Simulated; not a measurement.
# IrMn3N, a composed functional: a self-consistent calculation at fixed positions

Program: an electronic-structure code (development build), plane waves with its own PAW datasets. The cell is strained, with displaced atoms. It was generated, and needn't be a real material.

## Input

Lengths are in Å, energies in eV and positions fractional. Keys for the starting density, mixing and convergence are left out.

```yaml
crystal:
  lattice:
    - [3.979507, 0.012514, -0.041256]
    - [0.012514, 3.871988, 0.024973]
    - [-0.041256, 0.024973, 3.920585]
  atoms:
    - { symbol: Ir, position: [0.001784, 0.015264, 0.001293] }
    - { symbol: Mn, position: [0.022782, 0.492497, 0.511924] }
    - { symbol: Mn, position: [0.529238, 0.951247, 0.477312] }
    - { symbol: Mn, position: [0.470653, 0.480469, 0.011661] }
    - { symbol: "N", position: [0.482684, 0.526239, 0.521387] }
kpoints:
  mp_grid: { grid: [5, 5, 5], shift: [0.5, 0.0, 0.0] }
magnetization:
  spin_polarized: false
scf:
  occupations: { method: gaussian, width: 0.1086 }
  lower_state_search: "off"
hamiltonian:
  pseudopotentials: { kind: paw }
  xc: { exchange: { rpbe: 0.68, b88: 0.32 }, correlation: pbe }
basis:
  ecutwfc: 420
```

## Result

- Free energy: -24054.3867 eV per cell, -4810.8773 eV per atom (its zero depends on the PAW datasets)
- Energy extrapolated to zero smearing: -24054.3651 eV per cell
- Valence electrons: 67
- k-points at the start of the run: 63
- Spin: not polarised

Electrons near each atom are the smooth valence density's integral over a sphere (radii in Å: Ir 1.40, Mn 1.40, N 1.02). The spheres may overlap, only waves up to 11 Å⁻¹ are summed, and the values aren't ionic charges.

| Atom | Electrons |
|---|---|
| Ir 1 | 15.86 |
| Mn 2 | 15.02 |
| Mn 3 | 15.39 |
| Mn 4 | 14.99 |
| N 5 | 5.31 |

Long-wave Fourier components of the smooth valence density, as its integral over the cell times exp(-iG·r), in electrons:

| h k l | d, Å | Re | Im |
|---|---|---|---|
| 1 0 0 | 3.979 | -3.18 | -2.31 |
| 0 0 1 | 3.920 | -3.34 | -1.26 |
| 0 1 0 | 3.872 | -3.97 | 1.06 |
| 1 0 -1 | 2.822 | 2.16 | -4.34 |
| 1 1 0 | 2.784 | 1.95 | 1.57 |
| 0 1 1 | 2.772 | 3.14 | -7.00 |
| 1 -1 0 | 2.766 | 3.50 | 8.83 |
| 1 0 1 | 2.764 | 2.58 | 0.39 |
| 0 1 -1 | 2.737 | 2.45 | -3.24 |
| 1 -1 -1 | 2.286 | 28.3 | -5.26 |
| 1 1 -1 | 2.276 | 29.1 | 1.91 |
| 1 1 1 | 2.264 | 28.9 | 2.42 |
| 1 -1 1 | 2.235 | 28.4 | -4.98 |
| 2 0 0 | 1.989 | 28.6 | -1.79 |

This state isn't known to be the ground state.
